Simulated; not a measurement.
# Ti2As2Te2, a composed functional: a self-consistent calculation at fixed positions

Program: an electronic-structure code (development build), plane waves with its own PAW datasets. The cell matches entry 4313611 of the Crystallography Open Database, at 1.038 times its volume per atom.

## Input

Lengths are in Å, energies in eV and positions fractional. Keys for the starting density, mixing and convergence are left out.

```yaml
crystal:
  lattice:
    - [0.0, 5.31443, 0.0]
    - [3.61747, 0.0, 0.0]
    - [1.808735, 2.657215, -6.476617]
  atoms:
    - { symbol: Ti, position: [0.11847, 0.61847, 0.76306] }
    - { symbol: Ti, position: [0.88153, 0.38153, 0.23694] }
    - { symbol: As, position: [0.25672, 0.0, 0.0] }
    - { symbol: As, position: [0.74328, 0.0, 0.0] }
    - { symbol: Te, position: [0.29073, 0.29073, 0.41854] }
    - { symbol: Te, position: [0.70927, 0.70927, 0.58146] }
kpoints:
  mp_grid: { grid: [2, 4, 2], shift: [0, 0, 0] }
magnetization:
  spin_polarized: false
scf:
  occupations: { method: fermi_dirac }
hamiltonian:
  pseudopotentials: { kind: paw }
  xc: { preset: r2scan0, exx: 0.243 }
basis:
  ecutwfc: 500
```

## Result

The hybrid ran on the mesh above. Its free energy and density were then corrected to a 4×5×3 mesh, by adding the change that an r2SCAN run showed between the two meshes.

- Free energy: -28727.5663 eV per cell, -4787.9277 eV per atom (its zero depends on the PAW datasets)
- Valence electrons: 86
- k-points at the start of the run: 9
- Spin: not polarised

Electrons near each atom are the smooth valence density's integral over a sphere (radii in Å: Ti 1.40, As 1.40, Te 1.40). The spheres may overlap, only waves up to 11 Å⁻¹ are summed, and the values aren't ionic charges.

| Atom | Electrons |
|---|---|
| Ti 1 | 10.74 |
| Ti 2 | 10.74 |
| As 3 | 14.14 |
| As 4 | 14.14 |
| Te 5 | 14.18 |
| Te 6 | 14.18 |

Long-wave Fourier components of the smooth valence density, as its integral over the cell times exp(-iG·r), in electrons:

| h k l | d, Å | Re | Im |
|---|---|---|---|
| 0 0 1 | 6.477 | 4.44 | 0.00 |
| 1 0 0 | 4.917 | 6.66 | 0.00 |
| 1 0 1 | 4.917 | 6.66 | 0.00 |
| 0 1 0 | 3.484 | 4.77 | 0.00 |
| 0 1 1 | 3.484 | 4.77 | 0.00 |
| 1 0 2 | 3.351 | 3.80 | 0.00 |
| 1 0 -1 | 3.351 | 3.80 | 0.00 |
| 0 0 2 | 3.238 | 16.4 | 0.00 |
| 1 1 1 | 2.990 | 3.58 | 0.00 |
| 1 -1 0 | 2.990 | 3.58 | 0.00 |
| 0 1 2 | 2.773 | 39.3 | 0.00 |
| 0 1 -1 | 2.773 | 39.3 | 0.00 |
| 1 1 0 | 2.715 | -16.8 | 0.00 |
| 1 1 2 | 2.715 | -16.8 | 0.00 |

This state isn't known to be the ground state.
